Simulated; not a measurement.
# NdF6Cs2K, PBE: a self-consistent calculation at fixed positions

Program: an electronic-structure code (development build), plane waves with its own PAW datasets. The cell is a known structure type with other elements put in, at an estimated volume. It was generated, and needn't be a real material.

## Input

Lengths are in Å, energies in eV and positions fractional. Keys for the starting density, mixing and convergence are left out.

```yaml
crystal:
  lattice:
    - [0.0, 6.55355263, 0.0]
    - [6.55355263, 0.0, 0.0]
    - [3.27677632, 3.27677632, -4.64081303]
  atoms:
    - { symbol: Nd, position: [0.0, 0.0, 0.0] }
    - { symbol: F, position: [0.221, 0.221, 0.558] }
    - { symbol: F, position: [0.779, 0.779, 0.442] }
    - { symbol: F, position: [0.243, 0.196, 0.0] }
    - { symbol: F, position: [0.196, 0.757, 0.0] }
    - { symbol: F, position: [0.757, 0.804, 0.0] }
    - { symbol: F, position: [0.804, 0.243, 0.0] }
    - { symbol: Cs, position: [0.25, 0.75, 0.5] }
    - { symbol: Cs, position: [0.75, 0.25, 0.5] }
    - { symbol: K, position: [0.5, 0.5, 0.0] }
kpoints:
  mp_grid: { grid: [4, 4, 4], shift: [0.0, 0.0, 0.0] }
magnetization:
  spin_polarized: false
scf:
  occupations: { method: methfessel_paxton, width: 0.0809 }
hamiltonian:
  pseudopotentials: { kind: paw }
  xc: pbe
basis:
  ecutwfc: 420
```

## Result

- Free energy: -25071.7730 eV per cell, -2507.1773 eV per atom (its zero depends on the PAW datasets)
- Energy extrapolated to zero smearing: -25071.7581 eV per cell
- Valence electrons: 83
- k-points at the start of the run: 14
- Spin: not polarised

Electrons near each atom are the smooth valence density's integral over a sphere (radii in Å: Nd 1.40, F 0.96, Cs 1.40, K 1.40). The spheres may overlap, only waves up to 11 Å⁻¹ are summed, and the values aren't ionic charges.

| Atom | Electrons |
|---|---|
| Nd 1 | 12.47 |
| F 2 | 6.76 |
| F 3 | 6.76 |
| F 4 | 6.76 |
| F 5 | 6.76 |
| F 6 | 6.76 |
| F 7 | 6.76 |
| Cs 8 | 6.70 |
| Cs 9 | 6.70 |
| K 10 | 7.89 |

Long-wave Fourier components of the smooth valence density, as its integral over the cell times exp(-iG·r), in electrons:

| h k l | d, Å | Re | Im |
|---|---|---|---|
| 0 1 0 | 5.354 | 10.8 | 0.00 |
| 0 1 1 | 5.354 | 10.8 | 0.00 |
| 1 0 0 | 5.354 | 10.8 | 0.00 |
| 1 0 1 | 5.354 | 10.8 | 0.00 |
| 0 0 1 | 4.641 | 19.5 | 0.00 |
| 1 1 1 | 4.634 | 19.0 | 0.00 |
| 1 -1 0 | 4.634 | 19.0 | 0.00 |
| 1 1 0 | 3.279 | 9.45 | 0.00 |
| 1 1 2 | 3.279 | 9.45 | 0.00 |
| 1 -1 1 | 3.279 | 9.45 | 0.00 |
| 1 -1 -1 | 3.279 | 9.45 | 0.00 |
| 0 2 1 | 3.277 | 11.0 | 0.00 |
| 2 0 1 | 3.277 | 11.0 | 0.00 |
| 0 1 2 | 2.798 | -0.16 | 0.00 |

This state isn't known to be the ground state.
